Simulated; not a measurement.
# Sb4Th2, PBEsol with spin-orbit coupling: a self-consistent calculation at fixed positions

Program: an electronic-structure code (development build), plane waves with its own PAW datasets. The cell matches entry 2310577 of the Crystallography Open Database, at 0.974 times its volume per atom.

## Input

Lengths are in Å, energies in eV and positions fractional. Keys for the starting density, mixing and convergence are left out.

```yaml
crystal:
  lattice:
    - [4.315173, 0.0, 0.0]
    - [0.0, 4.315173, 0.0]
    - [0.0, 0.0, 9.092297]
  atoms:
    - { symbol: Sb, position: [0.0, 0.0, 0.0] }
    - { symbol: Sb, position: [0.5, 0.5, 0.0] }
    - { symbol: Th, position: [0.0, 0.5, 0.275] }
    - { symbol: Th, position: [0.5, 0.0, 0.725] }
    - { symbol: Sb, position: [0.0, 0.5, 0.637] }
    - { symbol: Sb, position: [0.5, 0.0, 0.363] }
kpoints:
  mp_grid: { grid: [4, 4, 2], shift: [0.0, 0.0, 0.5] }
magnetization:
  noncollinear: true
  spin_orbit: true
scf:
  occupations: { method: fermi_dirac, width: 0.0877 }
hamiltonian:
  pseudopotentials: { kind: paw_fr }
  xc: pbesol
basis:
  ecutwfc: 420
```

## Result

- Free energy: -51902.1882 eV per cell, -8650.3647 eV per atom (its zero depends on the PAW datasets)
- Energy extrapolated to zero smearing: -51902.1506 eV per cell
- Valence electrons: 84
- k-points at the start of the run: 6
- Spin: spinor wavefunctions, with every site's spin moment under 0.01 μB

Electrons near each atom are the smooth valence density's integral over a sphere (radii in Å: Sb 1.40, Th 1.40). The spheres may overlap, only waves up to 11 Å⁻¹ are summed, and the values aren't ionic charges.

| Atom | Electrons |
|---|---|
| Sb 1 | 13.19 |
| Sb 2 | 13.19 |
| Th 3 | 8.54 |
| Th 4 | 8.54 |
| Sb 5 | 13.28 |
| Sb 6 | 13.28 |

Long-wave Fourier components of the smooth valence density, as its integral over the cell times exp(-iG·r), in electrons:

| h k l | d, Å | Re | Im |
|---|---|---|---|
| 0 0 1 | 9.092 | 6.40 | 0.00 |
| 0 0 2 | 4.546 | 6.25 | 0.00 |
| 0 1 1 | 3.898 | 0.00 | -4.78 |
| 0 1 -1 | 3.898 | 0.00 | 4.78 |
| 1 0 1 | 3.898 | 0.00 | 4.78 |
| 1 0 -1 | 3.898 | 0.00 | -4.78 |
| 0 1 2 | 3.130 | 0.00 | 15.8 |
| 0 1 -2 | 3.130 | 0.00 | -15.8 |
| 1 0 2 | 3.130 | 0.00 | -15.8 |
| 1 0 -2 | 3.130 | 0.00 | 15.8 |
| 1 1 0 | 3.051 | -7.75 | 0.00 |
| 1 -1 0 | 3.051 | -7.75 | 0.00 |
| 0 0 3 | 3.031 | 36.4 | 0.00 |
| 1 1 1 | 2.893 | 29.5 | 0.00 |

This state isn't known to be the ground state.
